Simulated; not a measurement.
# S4Cu2Sc2, r2SCAN +U: a self-consistent calculation at fixed positions

Program: an electronic-structure code (development build), plane waves with its own PAW datasets. The cell is strained, with displaced atoms. It was generated, and needn't be a real material.

## Input

Lengths are in Å, energies in eV and positions fractional. Keys for the starting density, mixing and convergence are left out.

```yaml
crystal:
  lattice:
    - [5.569863, 3.20596, -0.005213]
    - [-1.863889, 3.218548, 0.004366]
    - [-0.007823, 0.003719, 6.07579]
  atoms:
    - { symbol: S, position: [0.171751, 0.495372, 0.774825] }
    - { symbol: S, position: [0.662852, 0.999594, 0.785736] }
    - { symbol: S, position: [0.337165, 0.008126, 0.258039] }
    - { symbol: S, position: [0.84218, 0.509435, 0.254084] }
    - { symbol: Cu, position: [0.171064, 0.483512, 0.416478] }
    - { symbol: Cu, position: [0.65561, 0.976228, 0.414691] }
    - { symbol: Sc, position: [0.997678, 0.991871, 0.988686] }
    - { symbol: Sc, position: [0.497536, 0.488454, 0.00585] }
kpoints:
  mp_grid: { grid: [3, 5, 3], shift: [0.0, 0.0, 0.0] }
magnetization:
  spin_polarized: false
scf:
  occupations: { method: cold, width: 0.0121 }
  lower_state_search: "off"
hamiltonian:
  pseudopotentials: { kind: paw }
  xc: r2scan
  hubbard:
    projectors: all-electron-ortho-atomic
    sites: [{ species: Cu, l: d, u_eff: 3.8 }]
basis:
  ecutwfc: 500
```

## Result

- Free energy: -21178.0795 eV per cell, -2647.2599 eV per atom (its zero depends on the PAW datasets)
- Energy extrapolated to zero smearing: -21178.0795 eV per cell
- Valence electrons: 84
- k-points at the start of the run: 23
- Spin: not polarised

Electrons near each atom are the smooth valence density's integral over a sphere (radii in Å: S 1.32, Cu 1.40, Sc 1.40). The spheres may overlap, only waves up to 11 Å⁻¹ are summed, and the values aren't ionic charges.

| Atom | Electrons |
|---|---|
| S 1 | 5.57 |
| S 2 | 5.54 |
| S 3 | 5.59 |
| S 4 | 5.53 |
| Cu 5 | 18.83 |
| Cu 6 | 18.74 |
| Sc 7 | 9.54 |
| Sc 8 | 9.58 |

Eigenvalues of the Hubbard occupation matrices (for one spin):

- Cu 5 3d: 0.97 0.98 0.98 0.99 0.99
- Cu 6 3d: 0.97 0.98 0.99 0.99 0.99

Long-wave Fourier components of the smooth valence density, as the integral over the cell of the density times exp(-iG·r), in electrons:

| h k l | d, Å | Re | Im |
|---|---|---|---|
| 1 0 0 | 6.427 | -1.59 | -1.12 |
| 0 0 1 | 6.076 | -10.5 | -17.6 |
| 1 0 -1 | 4.419 | 1.18 | -0.25 |
| 1 0 1 | 4.412 | 0.80 | 2.48 |
| 0 1 0 | 3.719 | -0.09 | 0.49 |
| 1 -1 0 | 3.223 | -4.81 | 26.9 |
| 1 1 0 | 3.215 | -12.0 | 24.8 |
| 2 0 0 | 3.213 | -6.26 | -25.8 |
| 0 1 1 | 3.175 | 0.71 | -0.16 |
| 0 1 -1 | 3.169 | -0.15 | -1.28 |
| 0 0 2 | 3.038 | 16.5 | 28.5 |
| 1 -1 -1 | 2.850 | 16.7 | -28.2 |
| 1 -1 1 | 2.844 | 26.3 | -15.9 |
| 1 1 1 | 2.843 | 30.0 | -7.74 |

This state isn't known to be the ground state.
